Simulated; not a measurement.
# VPt3, PBE: a self-consistent calculation at fixed positions

Program: an electronic-structure code (development build), plane waves with its own PAW datasets. The cell is a slab in vacuum. It was generated, and needn't be a real material.

## Input

Lengths are in Å, energies in eV and positions fractional. Keys for the starting density, mixing and convergence are left out.

```yaml
crystal:
  lattice:
    - [3.803645, 0.0, 0.0]
    - [0.291146, 5.531037, 0.0]
    - [0.0, 0.0, 18.38574894]
  atoms:
    - { symbol: V, position: [0.942504, 0.64684, 0.52127665], spin: 2 }
    - { symbol: Pt, position: [0.051848, 0.117384, 0.53768541] }
    - { symbol: Pt, position: [0.48642, 0.866031, 0.46823808] }
    - { symbol: Pt, position: [0.51193, 0.380455, 0.46231459] }
kpoints:
  mp_grid: { grid: [5, 3, 1], shift: [0.5, 0.0, 0.0] }
magnetization:
  spin_polarized: true
scf:
  occupations: { method: methfessel_paxton, width: 0.0231 }
hamiltonian:
  pseudopotentials: { kind: paw }
  xc: pbe
efield:
  axis: 3
  dipole_correction: true
  amplitude: -0.197
basis:
  ecutwfc: 420
```

## Result

- Free energy: -40478.0670 eV per cell, -10119.5168 eV per atom (its zero depends on the PAW datasets)
- Energy extrapolated to zero smearing: -40478.0670 eV per cell
- Valence electrons: 67
- k-points at the start of the run: 8
- Spin: collinear
- Total spin moment of the cell: about 0.9 μB

Electrons near each atom are the smooth valence density's integral over a sphere (radii in Å: V 1.40, Pt 1.40). The spheres may overlap, only waves up to 11 Å⁻¹ are summed, and the values aren't ionic charges. The spin moments are the program's own, from other spheres that don't overlap.

| Atom | Electrons | Spin moment, μB |
|---|---|---|
| V 1 | 12.22 | 1.03 |
| Pt 2 | 16.91 | -0.17 |
| Pt 3 | 17.07 | -0.11 |
| Pt 4 | 16.86 | -0.12 |

Long-wave Fourier components of the smooth valence density, as its integral over the cell times exp(-iG·r), in electrons:

| h k l | d, Å | Re | Im |
|---|---|---|---|
| 0 0 1 | 18.386 | -64.5 | -1.80 |
| 0 0 2 | 9.193 | 57.6 | 3.35 |
| 0 0 3 | 6.129 | -47.5 | -4.43 |
| 0 1 0 | 5.531 | 3.69 | -0.52 |
| 0 1 1 | 5.297 | -2.36 | 2.67 |
| 0 1 -1 | 5.297 | -4.59 | -2.21 |
| 0 1 2 | 4.739 | 0.83 | -3.88 |
| 0 1 -2 | 4.739 | 4.92 | 5.04 |
| 0 0 4 | 4.596 | 35.9 | 4.93 |
| 0 1 3 | 4.106 | 0.65 | 4.03 |
| 0 1 -3 | 4.106 | -4.64 | -7.48 |
| 1 0 0 | 3.798 | -4.61 | -0.90 |
| 1 0 1 | 3.720 | 4.89 | 10.2 |
| 1 0 -1 | 3.720 | 3.80 | -8.63 |

This state isn't known to be the ground state.
